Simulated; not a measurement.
# PtCoF6, PBE: a self-consistent calculation at fixed positions

Program: an electronic-structure code (development build), plane waves with its own PAW datasets. The cell matches entry 1536613 of the Crystallography Open Database, at 0.993 times its volume per atom.

## Input

Lengths are in Å, energies in eV and positions fractional. Keys for the starting density, mixing and convergence are left out.

```yaml
crystal:
  lattice:
    - [4.988316, 0.0, 0.0]
    - [-2.494158, 4.320012, 0.0]
    - [0.0, -2.880004, 4.592573]
  atoms:
    - { symbol: Pt, position: [0.0, 0.0, 0.0] }
    - { symbol: Co, position: [0.5, 1.0, 0.5] }
    - { symbol: F, position: [0.236, 0.876, 0.751] }
    - { symbol: F, position: [0.875, 0.111, 0.751] }
    - { symbol: F, position: [0.64, 0.515, 0.751] }
    - { symbol: F, position: [0.764, 0.124, 0.249] }
    - { symbol: F, position: [0.125, 0.889, 0.249] }
    - { symbol: F, position: [0.36, 0.485, 0.249] }
kpoints:
  mp_grid: { grid: [5, 5, 4], shift: [0.0, 0.5, 0.0] }
magnetization:
  spin_polarized: false
scf:
  occupations: { method: fermi_dirac }
  lower_state_search: "off"
hamiltonian:
  pseudopotentials: { kind: paw }
  xc: pbe
basis:
  ecutwfc: 420
```

## Result

- Free energy: -22493.1687 eV per cell, -2811.6461 eV per atom (its zero depends on the PAW datasets)
- Energy extrapolated to zero smearing: -22493.0721 eV per cell
- Valence electrons: 77
- k-points at the start of the run: 51
- Spin: not polarised

Electrons near each atom are the smooth valence density's integral over a sphere (radii in Å: Pt 1.40, Co 1.39, F 0.96). The spheres may overlap, only waves up to 11 Å⁻¹ are summed, and the values aren't ionic charges.

| Atom | Electrons |
|---|---|
| Pt 1 | 18.12 |
| Co 2 | 16.80 |
| F 3 | 6.77 |
| F 4 | 6.77 |
| F 5 | 6.77 |
| F 6 | 6.77 |
| F 7 | 6.77 |
| F 8 | 6.77 |

Long-wave Fourier components of the smooth valence density, as its integral over the cell times exp(-iG·r), in electrons:

| h k l | d, Å | Re | Im |
|---|---|---|---|
| 0 0 1 | 4.593 | -0.35 | 0.00 |
| 0 1 -1 | 4.122 | 1.07 | 0.00 |
| 1 0 0 | 4.122 | 1.07 | 0.00 |
| 1 -1 0 | 4.122 | 1.07 | 0.00 |
| 0 1 0 | 3.660 | 31.4 | 0.00 |
| 1 0 -1 | 3.660 | 31.4 | 0.00 |
| 1 -1 1 | 3.660 | 31.4 | 0.00 |
| 0 1 -2 | 2.693 | 16.4 | 0.00 |
| 1 0 1 | 2.693 | 16.4 | 0.00 |
| 1 -1 -1 | 2.693 | 16.4 | 0.00 |
| 1 1 -1 | 2.494 | 6.79 | 0.00 |
| 1 -2 1 | 2.494 | 6.79 | 0.00 |
| 2 -1 0 | 2.494 | 6.79 | 0.00 |
| 0 1 1 | 2.323 | -4.06 | 0.00 |

This state isn't known to be the ground state.
